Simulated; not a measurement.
# BaSmPt2, PBEsol: a self-consistent calculation at fixed positions

Program: an electronic-structure code (development build), plane waves with its own PAW datasets. The cell is a known structure type with other elements put in, then strained and with its atoms displaced. It was generated, and needn't be a real material.

## Input

Lengths are in Å, energies in eV and positions fractional. Keys for the starting density, mixing and convergence are left out.

```yaml
crystal:
  lattice:
    - [0.017397, 3.566655, 3.593865]
    - [3.645262, 0.011495, 3.599767]
    - [3.611439, 3.538733, 0.045318]
  atoms:
    - { symbol: Ba, position: [0.997792, 0.027234, 0.950578] }
    - { symbol: Sm, position: [0.508101, 0.497937, 0.535458] }
    - { symbol: Pt, position: [0.219472, 0.285145, 0.210936] }
    - { symbol: Pt, position: [0.761095, 0.782028, 0.775901] }
kpoints:
  mp_grid: { grid: [4, 4, 5], shift: [0.5, 0.0, 0.5] }
magnetization:
  spin_polarized: false
scf:
  occupations: { method: fermi_dirac }
  lower_state_search: "off"
hamiltonian:
  pseudopotentials: { kind: paw }
  xc: pbesol
basis:
  ecutwfc: 420
```

## Result

- Free energy: -38773.0821 eV per cell, -9693.2705 eV per atom (its zero depends on the PAW datasets)
- Energy extrapolated to zero smearing: -38772.6561 eV per cell
- Valence electrons: 62
- k-points at the start of the run: 40
- Spin: not polarised

Electrons near each atom are the smooth valence density's integral over a sphere (radii in Å: Ba 1.40, Sm 1.40, Pt 1.40). The spheres may overlap, only waves up to 11 Å⁻¹ are summed, and the values aren't ionic charges.

| Atom | Electrons |
|---|---|
| Ba 1 | 7.59 |
| Sm 2 | 13.79 |
| Pt 3 | 17.01 |
| Pt 4 | 17.00 |

Long-wave Fourier components of the smooth valence density, as its integral over the cell times exp(-iG·r), in electrons:

| h k l | d, Å | Re | Im |
|---|---|---|---|
| 1 1 1 | 4.162 | -14.1 | 4.68 |
| 0 1 0 | 4.144 | -6.02 | -1.03 |
| 1 0 0 | 4.136 | -2.10 | 0.87 |
| 0 0 1 | 4.093 | -0.12 | 4.32 |
| 0 1 1 | 3.619 | -10.0 | 2.73 |
| 1 1 0 | 3.574 | -10.1 | 2.67 |
| 1 0 1 | 3.547 | -9.59 | -3.74 |
| 1 2 1 | 2.561 | 26.0 | -7.36 |
| 1 -1 0 | 2.539 | 26.8 | 4.81 |
| 2 1 1 | 2.531 | 25.4 | -2.62 |
| 1 1 2 | 2.527 | 23.9 | -3.38 |
| 1 0 -1 | 2.525 | 27.2 | 0.90 |
| 0 1 -1 | 2.503 | 25.8 | -3.75 |
| 0 2 1 | 2.185 | -6.89 | 2.12 |

This state isn't known to be the ground state.
